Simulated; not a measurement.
# Ca2Al2F10, r2SCAN: a self-consistent calculation at fixed positions

Program: an electronic-structure code (development build), plane waves with its own PAW datasets. The cell matches entry 1000300 of the Crystallography Open Database, at 1.029 times its volume per atom.

## Input

Lengths are in Å, energies in eV and positions fractional. Keys for the starting density, mixing and convergence are left out.

```yaml
crystal:
  lattice:
    - [4.397395, 3.188516, 0.0]
    - [4.397395, -3.188516, 0.0]
    - [3.140029, 0.0, -6.721564]
  atoms:
    - { symbol: Ca, position: [0.5424, 0.4576, 0.75] }
    - { symbol: Ca, position: [0.4576, 0.5424, 0.25] }
    - { symbol: Al, position: [0.0, 0.0, 0.0] }
    - { symbol: Al, position: [0.0, 0.0, 0.5] }
    - { symbol: F, position: [0.9422, 0.0578, 0.75] }
    - { symbol: F, position: [0.0578, 0.9422, 0.25] }
    - { symbol: F, position: [0.7283, 0.2945, 0.0263] }
    - { symbol: F, position: [0.7055, 0.2717, 0.4737] }
    - { symbol: F, position: [0.2717, 0.7055, 0.9737] }
    - { symbol: F, position: [0.2945, 0.7283, 0.5263] }
    - { symbol: F, position: [0.7611, 0.7967, 0.113] }
    - { symbol: F, position: [0.2033, 0.2389, 0.387] }
    - { symbol: F, position: [0.2389, 0.2033, 0.887] }
    - { symbol: F, position: [0.7967, 0.7611, 0.613] }
kpoints:
  mp_grid: { grid: [4, 4, 3], shift: [0.0, 0.0, 0.5] }
magnetization:
  spin_polarized: false
scf:
  occupations: { method: fermi_dirac }
  lower_state_search: "off"
hamiltonian:
  pseudopotentials: { kind: paw }
  xc: r2scan
basis:
  ecutwfc: 500
```

## Result

- Free energy: -12849.0361 eV per cell, -917.7883 eV per atom (its zero depends on the PAW datasets)
- Energy extrapolated to zero smearing: -12849.0361 eV per cell
- Valence electrons: 96
- k-points at the start of the run: 17
- Spin: not polarised

Electrons near each atom are the smooth valence density's integral over a sphere (radii in Å: Ca 1.40, Al 1.40, F 0.96). The spheres may overlap, only waves up to 11 Å⁻¹ are summed, and the values aren't ionic charges.

| Atom | Electrons |
|---|---|
| Ca 1 | 8.48 |
| Ca 2 | 8.48 |
| Al 3 | 4.42 |
| Al 4 | 4.42 |
| F 5 | 6.82 |
| F 6 | 6.82 |
| F 7 | 6.81 |
| F 8 | 6.81 |
| F 9 | 6.81 |
| F 10 | 6.81 |
| F 11 | 6.81 |
| F 12 | 6.81 |
| F 13 | 6.81 |
| F 14 | 6.81 |

Long-wave Fourier components of the smooth valence density, as its integral over the cell times exp(-iG·r), in electrons:

| h k l | d, Å | Re | Im |
|---|---|---|---|
| 0 1 0 | 4.979 | -0.45 | 0.00 |
| 1 0 0 | 4.979 | -0.45 | 0.00 |
| 0 1 1 | 4.629 | 4.28 | 0.00 |
| 1 0 1 | 4.629 | -4.28 | 0.00 |
| 1 1 0 | 3.984 | 28.8 | 0.00 |
| 0 1 -1 | 3.574 | -3.10 | 0.00 |
| 1 0 -1 | 3.574 | 3.10 | 0.00 |
| 1 1 2 | 3.365 | 3.06 | 0.00 |
| 0 0 2 | 3.361 | 2.94 | 0.00 |
| 0 1 2 | 3.206 | 20.1 | 0.00 |
| 1 0 2 | 3.206 | 20.1 | 0.00 |
| 1 -1 0 | 3.188 | 21.0 | 0.00 |
| 1 -1 1 | 2.881 | 0.04 | 0.00 |
| 1 -1 -1 | 2.881 | -0.04 | 0.00 |

This state isn't known to be the ground state.
